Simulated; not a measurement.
# Nd2Ni4, a composed functional: a self-consistent calculation at fixed positions

Program: an electronic-structure code (development build), plane waves with its own PAW datasets. The cell is a known structure type with other elements put in, then strained and with its atoms displaced. It was generated, and needn't be a real material.

## Input

Lengths are in Å, energies in eV and positions fractional. Keys for the starting density, mixing and convergence are left out.

```yaml
crystal:
  lattice:
    - [0.003716, 3.70776, 3.701527]
    - [3.719583, -0.008824, 3.714067]
    - [3.676549, 3.677265, 0.034211]
  atoms:
    - { symbol: Nd, position: [0.978789, 0.004224, 0.023553] }
    - { symbol: Nd, position: [0.224309, 0.249708, 0.265333] }
    - { symbol: Ni, position: [0.642768, 0.635478, 0.595849] }
    - { symbol: Ni, position: [0.116547, 0.624959, 0.637596] }
    - { symbol: Ni, position: [0.617058, 0.618971, 0.139901] }
    - { symbol: Ni, position: [0.623243, 0.146256, 0.625399] }
kpoints:
  mp_grid: { grid: [4, 4, 4], shift: [0.0, 0.5, 0.5] }
magnetization:
  spin_polarized: false
scf:
  occupations: { method: fermi_dirac, width: 0.1028 }
  lower_state_search: "off"
hamiltonian:
  pseudopotentials: { kind: paw }
  xc: { exchange: { pbe: 0.69, rpbe: 0.31 }, correlation: pbe }
basis:
  ecutwfc: 420
```

## Result

- Free energy: -38032.5692 eV per cell, -6338.7615 eV per atom (its zero depends on the PAW datasets)
- Energy extrapolated to zero smearing: -38031.9955 eV per cell
- Valence electrons: 100
- k-points at the start of the run: 32
- Spin: not polarised

Electrons near each atom are the smooth valence density's integral over a sphere (radii in Å: Nd 1.40, Ni 1.38). The spheres may overlap, only waves up to 11 Å⁻¹ are summed, and the values aren't ionic charges.

| Atom | Electrons |
|---|---|
| Nd 1 | 11.71 |
| Nd 2 | 11.70 |
| Ni 3 | 17.59 |
| Ni 4 | 17.57 |
| Ni 5 | 17.58 |
| Ni 6 | 17.57 |

Long-wave Fourier components of the smooth valence density, as the integral over the cell of the density times exp(-iG·r), in electrons:

| h k l | d, Å | Re | Im |
|---|---|---|---|
| 0 1 0 | 4.291 | -13.9 | 11.4 |
| 1 1 1 | 4.277 | -15.0 | -11.2 |
| 1 0 0 | 4.271 | -10.1 | 15.2 |
| 0 0 1 | 4.225 | -15.7 | 9.08 |
| 1 0 1 | 3.697 | 2.24 | -0.64 |
| 0 1 1 | 3.696 | 3.33 | -0.67 |
| 1 1 0 | 3.690 | -0.24 | -0.31 |
| 1 2 1 | 2.628 | 11.2 | 4.11 |
| 1 -1 0 | 2.628 | 10.8 | -1.21 |
| 2 1 1 | 2.620 | 10.5 | 1.83 |
| 0 1 -1 | 2.604 | 10.3 | -0.95 |
| 1 1 2 | 2.600 | 10.6 | -5.20 |
| 1 0 -1 | 2.595 | 9.86 | -4.14 |
| 0 2 1 | 2.242 | 22.4 | 16.8 |

This state isn't known to be the ground state. Spin polarisation was switched off, and a magnetic state may lie much lower.
